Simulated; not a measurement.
# Tl2MnSb5, PBE: a self-consistent calculation at fixed positions

Program: an electronic-structure code (development build), plane waves with its own PAW datasets. The cell is a known structure type with other elements put in, then strained and with its atoms displaced. It was generated, and needn't be a real material.

## Input

Lengths are in Å, energies in eV and positions fractional. Keys for the starting density, mixing and convergence are left out.

```yaml
crystal:
  lattice:
    - [-4.137557, 4.136686, 3.427614]
    - [4.137326, -4.14029, 3.431683]
    - [4.13717, 4.139903, -3.431962]
  atoms:
    - { symbol: Tl, position: [0.482528, 0.96819, 0.499366] }
    - { symbol: Tl, position: [0.983149, 0.453454, 0.473304] }
    - { symbol: Mn, position: [0.484875, 0.522805, 0.995423] }
    - { symbol: Sb, position: [0.008777, 0.000288, 0.998395] }
    - { symbol: Sb, position: [0.396561, 0.397231, 0.331428] }
    - { symbol: Sb, position: [0.622036, 0.980666, 0.983235] }
    - { symbol: Sb, position: [0.08261, 0.065624, 0.667504] }
    - { symbol: Sb, position: [0.961382, 0.613044, 0.98901] }
kpoints:
  mp_grid: { grid: [4, 4, 3], shift: [0.0, 0.5, 0.5] }
magnetization:
  spin_polarized: false
scf:
  occupations: { method: fermi_dirac, width: 0.1062 }
  lower_state_search: "off"
hamiltonian:
  pseudopotentials: { kind: paw }
  xc: pbe
basis:
  ecutwfc: 420
```

## Result

- Free energy: -59203.6433 eV per cell, -7400.4554 eV per atom (its zero depends on the PAW datasets)
- Energy extrapolated to zero smearing: -59203.4851 eV per cell
- Valence electrons: 116
- k-points at the start of the run: 24
- Spin: not polarised

Electrons near each atom are the smooth valence density's integral over a sphere (radii in Å: Tl 1.40, Mn 1.40, Sb 1.40). The spheres may overlap, only waves up to 11 Å⁻¹ are summed, and the values aren't ionic charges.

| Atom | Electrons |
|---|---|
| Tl 1 | 11.21 |
| Tl 2 | 11.21 |
| Mn 3 | 14.10 |
| Sb 4 | 13.65 |
| Sb 5 | 13.19 |
| Sb 6 | 13.17 |
| Sb 7 | 13.18 |
| Sb 8 | 13.15 |

Long-wave Fourier components of the smooth valence density, as its integral over the cell times exp(-iG·r), in electrons:

| h k l | d, Å | Re | Im |
|---|---|---|---|
| 1 -1 0 | 5.852 | 14.5 | 3.63 |
| 0 0 1 | 5.851 | 17.6 | 0.86 |
| 0 1 -1 | 5.284 | 4.34 | -2.09 |
| 1 0 -1 | 5.281 | 3.95 | 0.45 |
| 0 1 0 | 5.281 | 3.76 | -1.93 |
| 1 0 0 | 5.279 | 3.09 | -4.02 |
| 1 -1 1 | 4.138 | 17.4 | 0.64 |
| 1 -1 -1 | 4.137 | 15.4 | -0.79 |
| 1 1 -1 | 3.430 | 1.08 | 10.9 |
| 1 -2 1 | 3.259 | -6.12 | 22.6 |
| 0 1 -2 | 3.259 | -0.20 | 28.8 |
| 1 -2 0 | 3.257 | -5.63 | 20.2 |
| 1 0 -2 | 3.257 | 1.42 | 24.2 |
| 2 -1 -1 | 3.256 | -6.96 | -31.9 |

This state isn't known to be the ground state.
